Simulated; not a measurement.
# Tl2Au6Rb4, r2SCAN: a self-consistent calculation at fixed positions

Program: an electronic-structure code (development build), plane waves with its own PAW datasets. The cell is strained, with displaced atoms. It was generated, and needn't be a real material.

## Input

Lengths are in Å, energies in eV and positions fractional. Keys for the starting density, mixing and convergence are left out.

```yaml
crystal:
  lattice:
    - [5.648157, 0.043441, 0.05812]
    - [0.051744, 6.826836, -0.209333]
    - [0.09288, -0.280848, 9.025228]
  atoms:
    - { symbol: Tl, position: [0.275841, 0.50427, 0.570554] }
    - { symbol: Tl, position: [0.753826, 0.516431, 0.43185] }
    - { symbol: Au, position: [0.232618, 0.193823, 0.791087] }
    - { symbol: Au, position: [0.250566, 0.816014, 0.79578] }
    - { symbol: Au, position: [0.769232, 0.778568, 0.212237] }
    - { symbol: Au, position: [0.765631, 0.196835, 0.217222] }
    - { symbol: Au, position: [0.009749, 0.985721, 0.006468] }
    - { symbol: Au, position: [0.487581, 0.005129, 0.986778] }
    - { symbol: Rb, position: [0.263323, 0.990445, 0.374451] }
    - { symbol: Rb, position: [0.757348, 0.985532, 0.626717] }
    - { symbol: Rb, position: [0.255197, 0.480863, 0.12845] }
    - { symbol: Rb, position: [0.748921, 0.505366, 0.863861] }
kpoints:
  mp_grid: { grid: [3, 3, 2], shift: [0.0, 0.0, 0.5] }
magnetization:
  spin_polarized: false
scf:
  occupations: { method: cold, width: 0.1883 }
  lower_state_search: "off"
hamiltonian:
  pseudopotentials: { kind: paw }
  xc: r2scan
basis:
  ecutwfc: 500
```

## Result

- Free energy: -115013.0815 eV per cell, -9584.4235 eV per atom (its zero depends on the PAW datasets)
- Energy extrapolated to zero smearing: -115013.0822 eV per cell
- Valence electrons: 176
- k-points at the start of the run: 9
- Spin: not polarised

Electrons near each atom are the smooth valence density's integral over a sphere (radii in Å: Tl 1.40, Au 1.40, Rb 1.40). The spheres may overlap, only waves up to 11 Å⁻¹ are summed, and the values aren't ionic charges.

| Atom | Electrons |
|---|---|
| Tl 1 | 11.31 |
| Tl 2 | 11.35 |
| Au 3 | 17.95 |
| Au 4 | 18.09 |
| Au 5 | 17.87 |
| Au 6 | 17.88 |
| Au 7 | 17.99 |
| Au 8 | 17.95 |
| Rb 9 | 7.47 |
| Rb 10 | 7.48 |
| Rb 11 | 7.47 |
| Rb 12 | 7.47 |

Long-wave Fourier components of the smooth valence density, as its integral over the cell times exp(-iG·r), in electrons:

| h k l | d, Å | Re | Im |
|---|---|---|---|
| 0 0 1 | 9.011 | 31.1 | 0.77 |
| 0 1 0 | 6.816 | 33.2 | 3.20 |
| 1 0 0 | 5.647 | 3.39 | -2.21 |
| 0 1 -1 | 5.606 | 37.8 | -4.50 |
| 0 1 1 | 5.281 | 38.2 | 3.47 |
| 1 0 1 | 4.831 | 53.1 | -7.88 |
| 1 0 -1 | 4.740 | -47.9 | -0.37 |
| 0 0 2 | 4.505 | -12.4 | 3.75 |
| 1 1 0 | 4.383 | -0.03 | -5.22 |
| 1 -1 0 | 4.314 | 5.17 | -6.42 |
| 1 1 -1 | 3.978 | -12.6 | -0.84 |
| 1 -1 1 | 3.978 | 7.85 | -5.68 |
| 1 1 1 | 3.906 | 11.4 | -2.09 |
| 0 1 -2 | 3.870 | 2.43 | -1.82 |

This state isn't known to be the ground state.
